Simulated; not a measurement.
# Ru4Sr2, HSE06: a self-consistent calculation at fixed positions

Program: an electronic-structure code (development build), plane waves with its own PAW datasets. The cell is a known structure type with other elements put in, then strained and with its atoms displaced. It was generated, and needn't be a real material.

## Input

Lengths are in Å, energies in eV and positions fractional. Keys for the starting density, mixing and convergence are left out.

```yaml
crystal:
  lattice:
    - [-0.043193, 3.901989, 3.932185]
    - [3.971124, 0.059371, 3.829622]
    - [3.92304, 3.751341, 0.107455]
  atoms:
    - { symbol: Ru, position: [0.621289, 0.621258, 0.635607] }
    - { symbol: Ru, position: [0.130054, 0.615689, 0.62646] }
    - { symbol: Ru, position: [0.622283, 0.614994, 0.140376] }
    - { symbol: Ru, position: [0.618071, 0.121512, 0.630695] }
    - { symbol: Sr, position: [0.017249, 0.989507, 0.99168] }
    - { symbol: Sr, position: [0.262106, 0.245337, 0.24412] }
kpoints:
  mp_grid: { grid: [2, 2, 3], shift: [0, 0, 0] }
magnetization:
  spin_polarized: false
scf:
  occupations: { method: fermi_dirac }
hamiltonian:
  pseudopotentials: { kind: paw }
  xc: hse06
basis:
  ecutwfc: 420
```

## Result

The hybrid ran on the mesh above. Its free energy and density were then corrected to a 4×4×4 mesh, by adding the change that a PBE run showed between the two meshes.

- Free energy: -30611.8726 eV per cell, -5101.9788 eV per atom (its zero depends on the PAW datasets)
- Valence electrons: 84
- k-points at the start of the run: 8
- Spin: not polarised

Electrons near each atom are the smooth valence density's integral over a sphere (radii in Å: Ru 1.40, Sr 1.40). The spheres may overlap, only waves up to 11 Å⁻¹ are summed, and the values aren't ionic charges.

| Atom | Electrons |
|---|---|
| Ru 1 | 15.09 |
| Ru 2 | 15.09 |
| Ru 3 | 15.13 |
| Ru 4 | 15.13 |
| Sr 5 | 8.22 |
| Sr 6 | 8.23 |

Long-wave Fourier components of the smooth valence density, as its integral over the cell times exp(-iG·r), in electrons:

| h k l | d, Å | Re | Im |
|---|---|---|---|
| 1 0 0 | 4.576 | -12.7 | 9.35 |
| 1 1 1 | 4.509 | -10.6 | -11.5 |
| 0 1 0 | 4.410 | -11.9 | 10.3 |
| 0 0 1 | 4.338 | -10.6 | 11.5 |
| 0 1 1 | 3.968 | 0.61 | 0.26 |
| 1 1 0 | 3.823 | 0.40 | 0.07 |
| 1 0 1 | 3.792 | 0.98 | -0.12 |
| 1 -1 0 | 2.774 | 8.22 | -0.94 |
| 2 1 1 | 2.769 | 8.06 | 0.00 |
| 1 2 1 | 2.756 | 8.14 | 1.00 |
| 1 0 -1 | 2.750 | 8.09 | -0.43 |
| 1 1 2 | 2.710 | 8.12 | 2.13 |
| 0 1 -1 | 2.621 | 7.50 | -0.49 |
| 1 -1 -1 | 2.402 | 14.7 | 13.1 |

This state isn't known to be the ground state.
